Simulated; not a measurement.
# CaPt2, HSE06: a self-consistent calculation at fixed positions

Program: an electronic-structure code (development build), plane waves with its own PAW datasets. The cell is a known structure type with other elements put in, at an estimated volume. It was generated, and needn't be a real material.

## Input

Lengths are in Å, energies in eV and positions fractional. Keys for the starting density, mixing and convergence are left out.

```yaml
crystal:
  lattice:
    - [0.0, 2.959647, 2.959647]
    - [2.959647, 0.0, 2.959647]
    - [2.959647, 2.959647, 0.0]
  atoms:
    - { symbol: Ca, position: [0.0, 0.0, 0.0] }
    - { symbol: Pt, position: [0.25, 0.25, 0.25] }
    - { symbol: Pt, position: [0.75, 0.75, 0.75] }
kpoints:
  mp_grid: { grid: [3, 3, 3], shift: [0, 0, 0] }
magnetization:
  spin_polarized: false
scf:
  occupations: { method: fermi_dirac }
hamiltonian:
  pseudopotentials: { kind: paw }
  xc: hse06
basis:
  ecutwfc: 420
```

## Result

The hybrid ran on the mesh above. Its free energy and density were then corrected to a 5×5×5 mesh, by adding the change that a PBE run showed between the two meshes.

- Free energy: -26866.8276 eV per cell, -8955.6092 eV per atom (its zero depends on the PAW datasets)
- Valence electrons: 46
- k-points at the start of the run: 4
- Spin: not polarised

Electrons near each atom are the smooth valence density's integral over a sphere (radii in Å: Ca 1.40, Pt 1.40). The spheres may overlap, only waves up to 11 Å⁻¹ are summed, and the values aren't ionic charges.

| Atom | Electrons |
|---|---|
| Ca 1 | 9.43 |
| Pt 2 | 17.12 |
| Pt 3 | 17.12 |

Long-wave Fourier components of the smooth valence density, as its integral over the cell times exp(-iG·r), in electrons:

| h k l | d, Å | Re | Im |
|---|---|---|---|
| 0 1 0 | 3.417 | 6.27 | 0.00 |
| 1 0 0 | 3.417 | 6.27 | 0.00 |
| 0 0 1 | 3.417 | 6.27 | 0.00 |
| 1 1 1 | 3.417 | 6.27 | 0.00 |
| 0 1 1 | 2.960 | -15.9 | 0.00 |
| 1 0 1 | 2.960 | -15.9 | 0.00 |
| 1 1 0 | 2.960 | -15.9 | 0.00 |
| 0 1 -1 | 2.093 | 17.7 | 0.00 |
| 1 0 -1 | 2.093 | 17.7 | 0.00 |
| 1 1 2 | 2.093 | 17.7 | 0.00 |
| 1 2 1 | 2.093 | 17.7 | 0.00 |
| 1 -1 0 | 2.093 | 17.7 | 0.00 |
| 2 1 1 | 2.093 | 17.7 | 0.00 |
| 0 2 1 | 1.785 | 2.91 | 0.00 |

This state isn't known to be the ground state.
